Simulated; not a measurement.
# MoRu, r2SCAN: a self-consistent calculation at fixed positions

Program: an electronic-structure code (development build), plane waves with its own PAW datasets. The cell is a known structure type with other elements put in, then strained and with its atoms displaced. It was generated, and needn't be a real material.

## Input

Lengths are in Å, energies in eV and positions fractional. Keys for the starting density, mixing and convergence are left out.

```yaml
crystal:
  lattice:
    - [3.017164, -0.00484, 0.0441]
    - [-0.00484, 3.061198, -0.027885]
    - [0.046826, -0.029609, 3.248577]
  atoms:
    - { symbol: Mo, position: [0.598728, 0.542667, 0.52954] }
    - { symbol: Ru, position: [0.005656, 0.003773, 0.974173] }
kpoints:
  mp_grid: { grid: [6, 6, 6], shift: [0.5, 0.0, 0.0] }
magnetization:
  spin_polarized: false
scf:
  occupations: { method: gaussian, width: 0.0117 }
  lower_state_search: "off"
hamiltonian:
  pseudopotentials: { kind: paw }
  xc: r2scan
basis:
  ecutwfc: 500
```

## Result

- Free energy: -10857.5695 eV per cell, -5428.7848 eV per atom (its zero depends on the PAW datasets)
- Energy extrapolated to zero smearing: -10857.5695 eV per cell
- Valence electrons: 30
- k-points at the start of the run: 108
- Spin: not polarised

Electrons near each atom are the smooth valence density's integral over a sphere (radii in Å: Mo 1.40, Ru 1.40). The spheres may overlap, only waves up to 11 Å⁻¹ are summed, and the values aren't ionic charges.

| Atom | Electrons |
|---|---|
| Mo 1 | 12.91 |
| Ru 2 | 15.50 |

Long-wave Fourier components of the smooth valence density, as its integral over the cell times exp(-iG·r), in electrons:

| h k l | d, Å | Re | Im |
|---|---|---|---|
| 0 0 1 | 3.247 | 2.00 | 3.25 |
| 0 1 0 | 3.061 | 2.27 | 1.88 |
| 1 0 0 | 3.016 | 3.44 | 4.22 |
| 0 1 -1 | 2.248 | 12.0 | -1.71 |
| 1 0 1 | 2.243 | 10.4 | -2.90 |
| 0 1 1 | 2.207 | 11.2 | -1.31 |
| 1 0 -1 | 2.179 | 11.0 | -3.39 |
| 1 -1 0 | 2.151 | 11.1 | -1.76 |
| 1 1 0 | 2.145 | 9.47 | -4.14 |
| 1 -1 1 | 1.822 | 1.67 | 2.56 |
| 1 1 1 | 1.796 | 2.99 | 3.57 |
| 1 1 -1 | 1.784 | 1.88 | 1.20 |
| 1 -1 -1 | 1.766 | 1.15 | -0.24 |
| 0 0 2 | 1.624 | 6.05 | 0.21 |

This state isn't known to be the ground state.
